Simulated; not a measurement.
# Mo2B2, PBE with spin-orbit coupling: a self-consistent calculation at fixed positions

Program: an electronic-structure code (development build), plane waves with its own PAW datasets. The cell is a crystal's, with a point defect. It was generated, and needn't be a real material.

## Input

Lengths are in Å, energies in eV and positions fractional. Keys for the starting density, mixing and convergence are left out.

```yaml
crystal:
  lattice:
    - [-0.00757, 0.091357, 3.315681]
    - [3.465508, -2.234303, 1.584067]
    - [3.508182, 2.28885, -1.600898]
  atoms:
    - { symbol: Mo, position: [0.458957, 0.728056, 0.678654], spin: 2, spin_axis: [0.78232, 0.51041, -0.357] }
    - { symbol: Mo, position: [0.522987, 0.299988, 0.290859], spin: 2, spin_axis: [0.78232, 0.51041, -0.357] }
    - { symbol: B, position: [0.783267, 0.688676, 0.299254] }
    - { symbol: B, position: [0.178211, 0.318294, 0.672652] }
kpoints:
  mp_grid: { grid: [6, 5, 5], shift: [0.5, 0.5, 0.0] }
magnetization:
  noncollinear: true
  spin_orbit: true
scf:
  occupations: { method: fermi_dirac }
hamiltonian:
  pseudopotentials: { kind: paw_fr }
  xc: pbe
basis:
  ecutwfc: 420
```

## Result

- Free energy: -10225.7657 eV per cell, -2556.4414 eV per atom (its zero depends on the PAW datasets)
- Energy extrapolated to zero smearing: -10225.7383 eV per cell
- Valence electrons: 34
- k-points at the start of the run: 150
- Spin: spinor wavefunctions, with every site's spin moment under 0.01 μB

Electrons near each atom are the smooth valence density's integral over a sphere (radii in Å: Mo 1.40, B 1.15). The spheres may overlap, only waves up to 11 Å⁻¹ are summed, and the values aren't ionic charges.

| Atom | Electrons |
|---|---|
| Mo 1 | 12.67 |
| Mo 2 | 12.72 |
| B 3 | 3.05 |
| B 4 | 3.01 |

Long-wave Fourier components of the smooth valence density, as the integral over the cell of the density times exp(-iG·r), in electrons:

| h k l | d, Å | Re | Im |
|---|---|---|---|
| 0 0 1 | 3.873 | -8.04 | -0.76 |
| 0 1 0 | 3.817 | -5.66 | 0.40 |
| 0 1 1 | 3.486 | -11.3 | 0.13 |
| 1 0 -1 | 2.998 | -0.40 | -0.20 |
| 1 1 0 | 2.985 | 3.74 | -0.48 |
| 1 0 0 | 2.764 | -12.9 | -0.67 |
| 1 1 -1 | 2.621 | -11.8 | 1.67 |
| 0 1 -1 | 2.304 | 9.58 | -1.88 |
| 1 1 1 | 2.171 | 7.48 | 0.55 |
| 1 -1 -1 | 2.161 | 9.67 | 0.49 |
| 1 0 -2 | 2.108 | 8.85 | -1.14 |
| 0 1 2 | 2.088 | 7.09 | 0.69 |
| 1 2 0 | 2.082 | 7.85 | -0.82 |
| 0 2 1 | 2.062 | 6.17 | -0.55 |

This state isn't known to be the ground state.
